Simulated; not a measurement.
# ZrRb2Cl6, PBE: a self-consistent calculation at fixed positions

Program: an electronic-structure code (development build), plane waves with its own PAW datasets. The cell matches entry 1010195 of the Crystallography Open Database, at 0.991 times its volume per atom.

## Input

Lengths are in Å, energies in eV and positions fractional. Keys for the starting density, mixing and convergence are left out.

```yaml
crystal:
  lattice:
    - [0.0, 5.073665, 5.073665]
    - [5.073665, 0.0, 5.073665]
    - [5.073665, 5.073665, 0.0]
  atoms:
    - { symbol: Zr, position: [0.0, 0.0, 0.0], spin: 0.1111 }
    - { symbol: Rb, position: [0.25, 0.25, 0.25], spin: 0.1111 }
    - { symbol: Rb, position: [0.75, 0.75, 0.75], spin: 0.1111 }
    - { symbol: Cl, position: [0.76, 0.24, 0.24], spin: 0.1111 }
    - { symbol: Cl, position: [0.24, 0.76, 0.24], spin: 0.1111 }
    - { symbol: Cl, position: [0.24, 0.76, 0.76], spin: 0.1111 }
    - { symbol: Cl, position: [0.76, 0.24, 0.76], spin: 0.1111 }
    - { symbol: Cl, position: [0.24, 0.24, 0.76], spin: 0.1111 }
    - { symbol: Cl, position: [0.76, 0.76, 0.24], spin: 0.1111 }
kpoints:
  mp_grid: { grid: [3, 3, 3], shift: [0.0, 0.0, 0.0] }
magnetization:
  spin_polarized: true
scf:
  occupations: { method: fermi_dirac, width: 0.0842 }
hamiltonian:
  pseudopotentials: { kind: paw }
  xc: pbe
basis:
  ecutwfc: 420
total_charge: -1.0
```

## Result

- Free energy: -17206.9178 eV per cell, -1911.8798 eV per atom (its zero depends on the PAW datasets)
- Energy extrapolated to zero smearing: -17206.8625 eV per cell
- Valence electrons: 73
- k-points at the start of the run: 4
- Spin: collinear
- Total spin moment of the cell: about 1.0 μB

Electrons near each atom are the smooth valence density's integral over a sphere (radii in Å: Zr 1.40, Rb 1.40, Cl 1.28). The spheres may overlap, only waves up to 11 Å⁻¹ are summed, and the values aren't ionic charges. The spin moments are the program's own, from other spheres that don't overlap.

| Atom | Electrons | Spin moment, μB |
|---|---|---|
| Zr 1 | 10.36 | 0.47 |
| Rb 2 | 7.45 | 0.01 |
| Rb 3 | 7.45 | 0.01 |
| Cl 4 | 6.30 | 0.01 |
| Cl 5 | 6.30 | 0.01 |
| Cl 6 | 6.30 | 0.01 |
| Cl 7 | 6.30 | 0.01 |
| Cl 8 | 6.30 | 0.01 |
| Cl 9 | 6.30 | 0.01 |

Long-wave Fourier components of the smooth valence density, as its integral over the cell times exp(-iG·r), in electrons:

| h k l | d, Å | Re | Im |
|---|---|---|---|
| 0 0 1 | 5.859 | 11.8 | 0.00 |
| 0 1 0 | 5.859 | 11.8 | 0.00 |
| 1 0 0 | 5.859 | 11.8 | 0.00 |
| 1 1 1 | 5.859 | 11.8 | 0.00 |
| 0 1 1 | 5.074 | 7.32 | 0.00 |
| 1 0 1 | 5.074 | 7.32 | 0.00 |
| 1 1 0 | 5.074 | 7.32 | 0.00 |
| 0 1 -1 | 3.588 | 8.54 | 0.00 |
| 1 0 -1 | 3.588 | 8.54 | 0.00 |
| 1 1 2 | 3.588 | 8.54 | 0.00 |
| 1 2 1 | 3.588 | 8.54 | 0.00 |
| 1 -1 0 | 3.588 | 8.54 | 0.00 |
| 2 1 1 | 3.588 | 8.54 | 0.00 |
| 0 1 2 | 3.059 | 5.59 | 0.00 |

This state isn't known to be the ground state.
